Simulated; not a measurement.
# S2KNi2B2Lu, r2SCAN +U: a self-consistent calculation at fixed positions

Program: an electronic-structure code (development build), plane waves with its own PAW datasets. The cell is a stack of two films. It was generated, and needn't be a real material.

## Input

Lengths are in Å, energies in eV and positions fractional. Keys for the starting density, mixing and convergence are left out.

```yaml
crystal:
  lattice:
    - [3.785545, 0.00715, 0.00021]
    - [-0.006709, -3.526934, -0.015449]
    - [0.000554, 0.043442, 9.973365]
  atoms:
    - { symbol: S, position: [0.330768, 0.638927, 0.63316] }
    - { symbol: S, position: [0.353042, 0.643091, 0.239705] }
    - { symbol: K, position: [0.819446, 0.144717, 0.432065] }
    - { symbol: Ni, position: [0.814949, 0.625339, 0.078953] }
    - { symbol: Ni, position: [0.3261, 0.137587, 0.078561] }
    - { symbol: B, position: [0.387294, 0.86351, 0.855422] }
    - { symbol: B, position: [0.390808, 0.382239, 0.935604] }
    - { symbol: Lu, position: [0.888626, 0.406299, 0.773442] }
kpoints:
  mp_grid: { grid: [5, 5, 2], shift: [0.5, 0.0, 0.0] }
magnetization:
  spin_polarized: false
scf:
  occupations: { method: fermi_dirac }
  lower_state_search: "off"
hamiltonian:
  pseudopotentials: { kind: paw }
  xc: r2scan
  hubbard: { projectors: atomic, sites: [{ species: Ni, l: d, u_eff: 6.54 }] }
basis:
  ecutwfc: 500
```

## Result

- Free energy: -30099.0521 eV per cell, -3762.3815 eV per atom (its zero depends on the PAW datasets)
- Energy extrapolated to zero smearing: -30098.9850 eV per cell
- Valence electrons: 88
- k-points at the start of the run: 26
- Spin: not polarised

Electrons near each atom are the smooth valence density's integral over a sphere (radii in Å: S 1.32, K 1.40, Ni 1.38, B 1.15, Lu 1.40). The spheres may overlap, only waves up to 11 Å⁻¹ are summed, and the values aren't ionic charges.

| Atom | Electrons |
|---|---|
| S 1 | 5.51 |
| S 2 | 5.32 |
| K 3 | 7.84 |
| Ni 4 | 17.56 |
| Ni 5 | 18.18 |
| B 6 | 2.68 |
| B 7 | 3.27 |
| Lu 8 | 23.15 |

Eigenvalues of the Hubbard occupation matrices (for one spin):

- Ni 4 3d: 0.77 0.93 0.95 0.97 0.98
- Ni 5 3d: 0.83 0.91 0.94 0.97 0.98

Long-wave Fourier components of the smooth valence density, as its integral over the cell times exp(-iG·r), in electrons:

| h k l | d, Å | Re | Im |
|---|---|---|---|
| 0 0 1 | 9.973 | 27.7 | 5.42 |
| 0 0 2 | 4.987 | -1.98 | -16.7 |
| 1 0 0 | 3.785 | 9.57 | 9.91 |
| 1 0 1 | 3.539 | -10.6 | 10.5 |
| 1 0 -1 | 3.539 | 6.71 | -15.2 |
| 0 1 0 | 3.527 | -17.3 | -10.4 |
| 0 1 -1 | 3.334 | -13.1 | 15.3 |
| 0 0 3 | 3.324 | -5.82 | -43.2 |
| 0 1 1 | 3.316 | 2.71 | -15.3 |
| 1 0 2 | 3.015 | -17.9 | 0.36 |
| 1 0 -2 | 3.015 | -3.09 | -11.3 |
| 0 1 -2 | 2.891 | 9.06 | 2.25 |
| 0 1 2 | 2.868 | 22.5 | 3.82 |
| 1 -1 0 | 2.585 | -9.08 | -17.6 |

This state isn't known to be the ground state.
